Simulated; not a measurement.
# Pt6Eu2As2, r2SCAN: a self-consistent calculation at fixed positions

Program: an electronic-structure code (development build), plane waves with its own PAW datasets. The cell is a known structure type with other elements put in, at an estimated volume. It was generated, and needn't be a real material.

## Input

Lengths are in Å, energies in eV and positions fractional. Keys for the starting density, mixing and convergence are left out.

```yaml
crystal:
  lattice:
    - [5.775557, 0.0, 0.0]
    - [0.0, 5.775557, 0.0]
    - [0.0, 0.0, 5.450149]
  atoms:
    - { symbol: Pt, position: [0.0, 0.5, 0.1451] }
    - { symbol: Pt, position: [0.5, 0.0, 0.8549] }
    - { symbol: Pt, position: [0.25, 0.25, 0.5] }
    - { symbol: Pt, position: [0.25, 0.75, 0.5] }
    - { symbol: Pt, position: [0.75, 0.75, 0.5] }
    - { symbol: Pt, position: [0.75, 0.25, 0.5] }
    - { symbol: Eu, position: [0.0, 0.0, 0.0] }
    - { symbol: Eu, position: [0.5, 0.5, 0.0] }
    - { symbol: As, position: [0.0, 0.5, 0.7211] }
    - { symbol: As, position: [0.5, 0.0, 0.2789] }
kpoints:
  mp_grid: { grid: [3, 3, 4], shift: [0.0, 0.0, 0.5] }
magnetization:
  spin_polarized: false
scf:
  occupations: { method: fermi_dirac, width: 0.0189 }
hamiltonian:
  pseudopotentials: { kind: paw }
  xc: r2scan
basis:
  ecutwfc: 500
```

## Result

- Free energy: -102503.8806 eV per cell, -10250.3881 eV per atom (its zero depends on the PAW datasets)
- Energy extrapolated to zero smearing: -102503.8754 eV per cell
- Valence electrons: 172
- k-points at the start of the run: 18 (the crystal's symmetry wasn't imposed)
- Spin: not polarised

Electrons near each atom are the smooth valence density's integral over a sphere (radii in Å: Pt 1.40, Eu 1.40, As 1.40). The spheres may overlap, only waves up to 11 Å⁻¹ are summed, and the values aren't ionic charges.

| Atom | Electrons |
|---|---|
| Pt 1 | 17.26 |
| Pt 2 | 17.26 |
| Pt 3 | 17.20 |
| Pt 4 | 17.20 |
| Pt 5 | 17.20 |
| Pt 6 | 17.20 |
| Eu 7 | 14.69 |
| Eu 8 | 14.69 |
| As 9 | 15.05 |
| As 10 | 15.05 |

Long-wave Fourier components of the smooth valence density, as its integral over the cell times exp(-iG·r), in electrons:

| h k l | d, Å | Re | Im |
|---|---|---|---|
| 0 0 1 | 5.450 | -19.5 | 0.00 |
| 1 1 0 | 4.084 | -26.7 | 0.00 |
| 1 -1 0 | 4.084 | -26.7 | 0.00 |
| 0 1 1 | 3.964 | 0.00 | -1.82 |
| 0 1 -1 | 3.964 | 0.00 | 1.82 |
| 1 0 1 | 3.964 | 0.00 | 1.83 |
| 1 0 -1 | 3.964 | 0.00 | -1.83 |
| 1 1 1 | 3.268 | 9.74 | 0.00 |
| 1 1 -1 | 3.268 | 9.74 | 0.00 |
| 1 -1 1 | 3.268 | 9.74 | 0.00 |
| 1 -1 -1 | 3.268 | 9.74 | 0.00 |
| 0 2 0 | 2.888 | 17.0 | 0.00 |
| 2 0 0 | 2.888 | 17.0 | 0.00 |
| 0 0 2 | 2.725 | 34.5 | 0.00 |

This state isn't known to be the ground state.
